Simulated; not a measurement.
# Ir4Y12, r2SCAN: a self-consistent calculation at fixed positions

Program: an electronic-structure code (development build), plane waves with its own PAW datasets. The cell is a known structure type with other elements put in, at an estimated volume. It was generated, and needn't be a real material.

## Input

Lengths are in Å, energies in eV and positions fractional. Keys for the starting density, mixing and convergence are left out.

```yaml
crystal:
  lattice:
    - [6.997326, 0.0, 0.0]
    - [0.0, 9.468722, 0.0]
    - [0.0, 0.0, 6.27278]
  atoms:
    - { symbol: Ir, position: [0.388, 0.25, 0.4512] }
    - { symbol: Ir, position: [0.112, 0.75, 0.9512] }
    - { symbol: Ir, position: [0.888, 0.25, 0.0488] }
    - { symbol: Ir, position: [0.612, 0.75, 0.5488] }
    - { symbol: "Y", position: [0.0416, 0.25, 0.6372] }
    - { symbol: "Y", position: [0.4584, 0.75, 0.1372] }
    - { symbol: "Y", position: [0.5416, 0.25, 0.8628] }
    - { symbol: "Y", position: [0.9584, 0.75, 0.3628] }
    - { symbol: "Y", position: [0.1758, 0.0651, 0.1738] }
    - { symbol: "Y", position: [0.3242, 0.9349, 0.6738] }
    - { symbol: "Y", position: [0.6758, 0.4349, 0.3262] }
    - { symbol: "Y", position: [0.8242, 0.5651, 0.8262] }
    - { symbol: "Y", position: [0.8242, 0.9349, 0.8262] }
    - { symbol: "Y", position: [0.6758, 0.0651, 0.3262] }
    - { symbol: "Y", position: [0.3242, 0.5651, 0.6738] }
    - { symbol: "Y", position: [0.1758, 0.4349, 0.1738] }
kpoints:
  mp_grid: { grid: [3, 2, 3], shift: [0.5, 0.5, 0.0] }
magnetization:
  spin_polarized: false
scf:
  occupations: { method: fermi_dirac }
  lower_state_search: "off"
hamiltonian:
  pseudopotentials: { kind: paw }
  xc: r2scan
basis:
  ecutwfc: 500
```

## Result

- Free energy: -94121.3206 eV per cell, -5882.5825 eV per atom (its zero depends on the PAW datasets)
- Energy extrapolated to zero smearing: -94121.0678 eV per cell
- Valence electrons: 200
- k-points at the start of the run: 4
- Spin: not polarised

Electrons near each atom are the smooth valence density's integral over a sphere (radii in Å: Ir 1.40, Y 1.40). The spheres may overlap, only waves up to 11 Å⁻¹ are summed, and the values aren't ionic charges.

| Atom | Electrons |
|---|---|
| Ir 1 | 16.16 |
| Ir 2 | 16.16 |
| Ir 3 | 16.16 |
| Ir 4 | 16.16 |
| Y 5 | 8.96 |
| Y 6 | 8.96 |
| Y 7 | 8.96 |
| Y 8 | 8.96 |
| Y 9 | 8.93 |
| Y 10 | 8.93 |
| Y 11 | 8.93 |
| Y 12 | 8.93 |
| Y 13 | 8.93 |
| Y 14 | 8.93 |
| Y 15 | 8.93 |
| Y 16 | 8.93 |

Long-wave Fourier components of the smooth valence density, as its integral over the cell times exp(-iG·r), in electrons:

| h k l | d, Å | Re | Im |
|---|---|---|---|
| 0 1 1 | 5.229 | -15.5 | 0.00 |
| 0 1 -1 | 5.229 | 15.5 | 0.00 |
| 0 2 0 | 4.734 | -43.4 | 0.00 |
| 1 0 1 | 4.671 | 32.9 | 0.00 |
| 1 0 -1 | 4.671 | 32.9 | 0.00 |
| 1 1 1 | 4.189 | 27.4 | 0.00 |
| 1 1 -1 | 4.189 | 27.4 | 0.00 |
| 1 -1 1 | 4.189 | -27.4 | 0.00 |
| 1 -1 -1 | 4.189 | -27.4 | 0.00 |
| 2 0 0 | 3.499 | -0.35 | 0.00 |
| 1 2 1 | 3.325 | -11.0 | 0.00 |
| 1 2 -1 | 3.325 | -11.0 | 0.00 |
| 1 -2 1 | 3.325 | -11.0 | 0.00 |
| 1 -2 -1 | 3.325 | -11.0 | 0.00 |

This state isn't known to be the ground state.
